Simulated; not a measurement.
# In2Co3S2, r2SCAN +U: a self-consistent calculation at fixed positions

Program: an electronic-structure code (development build), plane waves with its own PAW datasets. The cell is strained, with displaced atoms. It was generated, and needn't be a real material.

## Input

Lengths are in Å, energies in eV and positions fractional. Keys for the starting density, mixing and convergence are left out.

```yaml
crystal:
  lattice:
    - [-0.045214, -3.06589, 4.378258]
    - [2.647152, -1.668442, -4.431921]
    - [2.899038, 1.663946, 4.371874]
  atoms:
    - { symbol: In, position: [0.001727, 0.008391, 0.995562] }
    - { symbol: Co, position: [0.985483, 0.509017, 0.518508] }
    - { symbol: Co, position: [0.480861, 0.975334, 0.490027] }
    - { symbol: Co, position: [0.013105, 0.994584, 0.503075] }
    - { symbol: S, position: [0.754508, 0.288967, 0.839143] }
    - { symbol: S, position: [0.2808, 0.749928, 0.19467] }
    - { symbol: In, position: [0.473803, 0.480869, 0.498376] }
kpoints:
  mp_grid: { grid: [4, 4, 4], shift: [0.0, 0.0, 0.0] }
magnetization:
  spin_polarized: true
scf:
  occupations: { method: tetrahedron }
hamiltonian:
  pseudopotentials: { kind: paw }
  xc: r2scan
  hubbard:
    projectors: all-electron-ortho-atomic
    sites: [{ species: Co, l: d, u_eff: 6.08 }]
basis:
  ecutwfc: 500
```

## Result

- Free energy: -28423.1986 eV per cell, -4060.4569 eV per atom (its zero depends on the PAW datasets)
- Valence electrons: 89
- k-points at the start of the run: 36
- Spin: collinear
- Total spin moment of the cell: about 4.9 μB

Electrons near each atom are the smooth valence density's integral over a sphere (radii in Å: In 1.40, Co 1.39, S 1.32). The spheres may overlap, only waves up to 11 Å⁻¹ are summed, and the values aren't ionic charges. The spin moments are the program's own, from other spheres that don't overlap.

| Atom | Electrons | Spin moment, μB |
|---|---|---|
| In 1 | 11.49 | -0.05 |
| Co 2 | 17.00 | 1.69 |
| Co 3 | 17.20 | 1.59 |
| Co 4 | 17.22 | 1.65 |
| S 5 | 5.59 | -0.06 |
| S 6 | 6.06 | -0.05 |
| In 7 | 11.56 | -0.02 |

Long-wave Fourier components of the smooth valence density, as its integral over the cell times exp(-iG·r), in electrons:

| h k l | d, Å | Re | Im |
|---|---|---|---|
| 0 0 1 | 4.583 | -40.5 | 0.86 |
| 0 1 0 | 4.449 | 13.5 | 2.06 |
| 1 0 0 | 4.417 | 14.1 | -3.26 |
| 1 -1 1 | 4.394 | 12.7 | 3.19 |
| 0 1 -1 | 3.891 | -2.82 | -0.83 |
| 1 -1 0 | 3.880 | -3.00 | -2.54 |
| 1 0 1 | 3.816 | -2.80 | 7.52 |
| 1 0 -1 | 2.784 | 5.99 | -0.22 |
| 0 1 1 | 2.772 | 5.64 | -5.03 |
| 1 -1 2 | 2.748 | 5.03 | -1.54 |
| 1 -2 1 | 2.712 | 6.19 | 0.00 |
| 1 1 0 | 2.701 | 6.12 | -3.84 |
| 2 -1 1 | 2.672 | 5.92 | 3.24 |
| 1 -1 -1 | 2.382 | 8.51 | 2.51 |

This state isn't known to be the ground state.
